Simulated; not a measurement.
# I2Sb2Se4Mn2, PBE: a self-consistent calculation at fixed positions

Program: an electronic-structure code (development build), plane waves with its own PAW datasets. The cell is strained, with displaced atoms. It was generated, and needn't be a real material.

## Input

Lengths are in Å, energies in eV and positions fractional. Keys for the starting density, mixing and convergence are left out.

```yaml
crystal:
  lattice:
    - [-0.008564, 4.026743, -0.015498]
    - [6.608464, -2.027502, -0.027978]
    - [0.276308, 0.03832, -10.098996]
  atoms:
    - { symbol: I, position: [0.397072, 0.727753, 0.905822] }
    - { symbol: I, position: [0.60838, 0.259, 0.066072] }
    - { symbol: Sb, position: [0.332478, 0.630601, 0.312476] }
    - { symbol: Sb, position: [0.69143, 0.371872, 0.689056] }
    - { symbol: Se, position: [0.073328, 0.154526, 0.756244] }
    - { symbol: Se, position: [0.992524, 0.866152, 0.273405] }
    - { symbol: Se, position: [0.356643, 0.729566, 0.552883] }
    - { symbol: Se, position: [0.639638, 0.243852, 0.453099] }
    - { symbol: Mn, position: [0.00879, 0.031492, 0.511972] }
    - { symbol: Mn, position: [0.978016, 0.005089, 0.980777] }
kpoints:
  mp_grid: { grid: [5, 3, 2], shift: [0.0, 0.0, 0.5] }
magnetization:
  spin_polarized: false
scf:
  occupations: { method: fermi_dirac }
  lower_state_search: "off"
hamiltonian:
  pseudopotentials: { kind: paw }
  xc: pbe
basis:
  ecutwfc: 420
```

## Result

- Free energy: -57667.4610 eV per cell, -5766.7461 eV per atom (its zero depends on the PAW datasets)
- Energy extrapolated to zero smearing: -57667.2259 eV per cell
- Valence electrons: 158
- k-points at the start of the run: 15
- Spin: not polarised

Electrons near each atom are the smooth valence density's integral over a sphere (radii in Å: I 1.40, Sb 1.40, Se 1.40, Mn 1.40). The spheres may overlap, only waves up to 11 Å⁻¹ are summed, and the values aren't ionic charges.

| Atom | Electrons |
|---|---|
| I 1 | 15.08 |
| I 2 | 15.07 |
| Sb 3 | 13.11 |
| Sb 4 | 13.08 |
| Se 5 | 15.16 |
| Se 6 | 15.06 |
| Se 7 | 14.94 |
| Se 8 | 15.04 |
| Mn 9 | 14.23 |
| Mn 10 | 14.19 |

Long-wave Fourier components of the smooth valence density, as its integral over the cell times exp(-iG·r), in electrons:

| h k l | d, Å | Re | Im |
|---|---|---|---|
| 0 0 1 | 10.097 | -13.5 | 6.06 |
| 0 1 0 | 6.601 | 22.9 | -4.34 |
| 0 1 1 | 5.610 | 20.9 | -1.48 |
| 0 1 -1 | 5.444 | -12.1 | -0.58 |
| 0 0 2 | 5.049 | 18.3 | 8.14 |
| 0 1 2 | 4.075 | -2.24 | -1.39 |
| 0 1 -2 | 3.948 | 35.1 | -9.92 |
| 1 -1 0 | 3.856 | 3.82 | 3.54 |
| 1 0 0 | 3.847 | 3.29 | -3.18 |
| 1 0 1 | 3.615 | 1.75 | 3.31 |
| 1 -1 -1 | 3.605 | 19.8 | -2.62 |
| 1 -1 1 | 3.600 | -3.83 | 3.01 |
| 1 0 -1 | 3.575 | -1.32 | 2.06 |
| 0 0 3 | 3.366 | 8.37 | 6.34 |

This state isn't known to be the ground state.
